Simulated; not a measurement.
# Pb2Cs2I4Br2, r2SCAN: a self-consistent calculation at fixed positions

Program: an electronic-structure code (development build), plane waves with its own PAW datasets. The cell is a slab in vacuum. It was generated, and needn't be a real material.

## Input

Lengths are in Å, energies in eV and positions fractional. Keys for the starting density, mixing and convergence are left out.

```yaml
crystal:
  lattice:
    - [5.159569, 0.0, 0.0]
    - [-0.119271, 5.525087, 0.0]
    - [0.0, 0.0, 27.155503]
  atoms:
    - { symbol: Pb, position: [0.527388, 0.970652, 0.11134] }
    - { symbol: Pb, position: [0.434882, 0.994117, 0.389965] }
    - { symbol: Cs, position: [0.469127, 0.365454, 0.248534] }
    - { symbol: Cs, position: [0.429463, 0.602824, 0.523141] }
    - { symbol: I, position: [0.970675, 0.966839, 0.1826] }
    - { symbol: I, position: [0.929088, 0.025335, 0.483008] }
    - { symbol: I, position: [0.011504, 0.993382, 0.027337] }
    - { symbol: I, position: [0.012448, 0.037947, 0.308089] }
    - { symbol: Br, position: [0.512026, 0.478717, 0.109706] }
    - { symbol: Br, position: [0.416014, 0.438533, 0.385985] }
kpoints:
  mp_grid: { grid: [4, 3, 1], shift: [0.5, 0.0, 0.0] }
magnetization:
  spin_polarized: false
scf:
  occupations: { method: fermi_dirac }
  lower_state_search: "off"
hamiltonian:
  pseudopotentials: { kind: paw }
  xc: r2scan
basis:
  ecutwfc: 500
```

## Result

- Free energy: -70920.5605 eV per cell, -7092.0560 eV per atom (its zero depends on the PAW datasets)
- Energy extrapolated to zero smearing: -70920.4975 eV per cell
- Valence electrons: 128
- k-points at the start of the run: 6
- Spin: not polarised

Electrons near each atom are the smooth valence density's integral over a sphere (radii in Å: Pb 1.40, Cs 1.40, I 1.40, Br 1.40). The spheres may overlap, only waves up to 11 Å⁻¹ are summed, and the values aren't ionic charges.

| Atom | Electrons |
|---|---|
| Pb 1 | 11.87 |
| Pb 2 | 11.95 |
| Cs 3 | 6.69 |
| Cs 4 | 6.68 |
| I 5 | 15.14 |
| I 6 | 15.12 |
| I 7 | 15.02 |
| I 8 | 15.11 |
| Br 9 | 6.13 |
| Br 10 | 6.21 |

Long-wave Fourier components of the smooth valence density, as its integral over the cell times exp(-iG·r), in electrons:

| h k l | d, Å | Re | Im |
|---|---|---|---|
| 0 0 1 | 27.155 | -7.63 | -70.2 |
| 0 0 2 | 13.578 | 15.3 | -5.79 |
| 0 0 3 | 9.052 | -9.41 | -23.3 |
| 0 0 4 | 6.789 | 4.61 | -7.02 |
| 0 1 0 | 5.525 | 59.1 | -3.40 |
| 0 0 5 | 5.431 | -9.08 | 2.26 |
| 0 1 1 | 5.414 | -1.12 | -29.7 |
| 0 1 -1 | 5.414 | 10.7 | 37.3 |
| 1 0 0 | 5.158 | 13.2 | -1.78 |
| 0 1 2 | 5.118 | 17.8 | 5.60 |
| 0 1 -2 | 5.118 | 0.34 | 7.77 |
| 1 0 1 | 5.068 | 3.86 | -1.15 |
| 1 0 -1 | 5.068 | 7.82 | 8.84 |
| 1 0 2 | 4.822 | 10.5 | 1.88 |

This state isn't known to be the ground state.
